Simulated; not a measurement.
# P6N10, r2SCAN: a self-consistent calculation at fixed positions

Program: an electronic-structure code (development build), plane waves with its own PAW datasets. The cell matches entry 6000643 of the Crystallography Open Database, at 0.974 times its volume per atom.

## Input

Lengths are in Å, energies in eV and positions fractional. Keys for the starting density, mixing and convergence are left out.

```yaml
crystal:
  lattice:
    - [4.02547986, 2.89208617, 0.0]
    - [4.02547986, -2.89208617, 0.0]
    - [3.95375173, 0.0, -8.17546032]
  atoms:
    - { symbol: P, position: [0.5182, 0.4818, 0.0] }
    - { symbol: P, position: [0.4818, 0.5182, 0.5] }
    - { symbol: P, position: [0.336, 0.936, 0.691] }
    - { symbol: P, position: [0.936, 0.336, 0.191] }
    - { symbol: P, position: [0.6574, 0.0726, 0.804] }
    - { symbol: P, position: [0.0726, 0.6574, 0.304] }
    - { symbol: "N", position: [0.006, 0.012, 0.731] }
    - { symbol: "N", position: [0.012, 0.006, 0.231] }
    - { symbol: "N", position: [0.47, 0.788, 0.55] }
    - { symbol: "N", position: [0.788, 0.47, 0.05] }
    - { symbol: "N", position: [0.489, 0.251, 0.934] }
    - { symbol: "N", position: [0.251, 0.489, 0.434] }
    - { symbol: "N", position: [0.493, 0.791, 0.853] }
    - { symbol: "N", position: [0.791, 0.493, 0.353] }
    - { symbol: "N", position: [0.491, 0.221, 0.652] }
    - { symbol: "N", position: [0.221, 0.491, 0.152] }
kpoints:
  mp_grid: { grid: [4, 4, 3], shift: [0.5, 0.5, 0.5] }
magnetization:
  spin_polarized: false
scf:
  occupations: { method: fermi_dirac }
  lower_state_search: "off"
hamiltonian:
  pseudopotentials: { kind: paw }
  xc: r2scan
basis:
  ecutwfc: 500
```

## Result

- Free energy: -8408.9929 eV per cell, -525.5621 eV per atom (its zero depends on the PAW datasets)
- Energy extrapolated to zero smearing: -8408.9929 eV per cell
- Valence electrons: 80
- k-points at the start of the run: 16
- Spin: not polarised

Electrons near each atom are the smooth valence density's integral over a sphere (radii in Å: P 1.39, N 1.02). The spheres may overlap, only waves up to 11 Å⁻¹ are summed, and the values aren't ionic charges.

| Atom | Electrons |
|---|---|
| P 1 | 8.42 |
| P 2 | 8.42 |
| P 3 | 8.11 |
| P 4 | 8.11 |
| P 5 | 7.80 |
| P 6 | 7.80 |
| N 7 | 5.54 |
| N 8 | 5.54 |
| N 9 | 5.56 |
| N 10 | 5.56 |
| N 11 | 5.55 |
| N 12 | 5.55 |
| N 13 | 5.53 |
| N 14 | 5.53 |
| N 15 | 5.60 |
| N 16 | 5.60 |

Long-wave Fourier components of the smooth valence density, as its integral over the cell times exp(-iG·r), in electrons:

| h k l | d, Å | Re | Im |
|---|---|---|---|
| 0 1 0 | 4.521 | -9.05 | -2.50 |
| 1 0 0 | 4.521 | -9.05 | -2.50 |
| 0 1 1 | 4.509 | -0.77 | 12.6 |
| 1 0 1 | 4.509 | 0.77 | -12.6 |
| 0 0 2 | 4.088 | -3.21 | -0.82 |
| 1 1 0 | 3.624 | 6.65 | -0.96 |
| 1 1 2 | 3.599 | -3.82 | -2.66 |
| 0 1 -1 | 3.567 | -0.88 | -22.0 |
| 1 0 -1 | 3.567 | 0.88 | 22.0 |
| 0 1 2 | 3.549 | -19.7 | -2.46 |
| 1 0 2 | 3.549 | -19.7 | -2.46 |
| 1 -1 0 | 2.892 | -0.17 | 0.00 |
| 1 -1 1 | 2.727 | 1.08 | -4.11 |
| 1 -1 -1 | 2.727 | -1.08 | -4.11 |

This state isn't known to be the ground state.
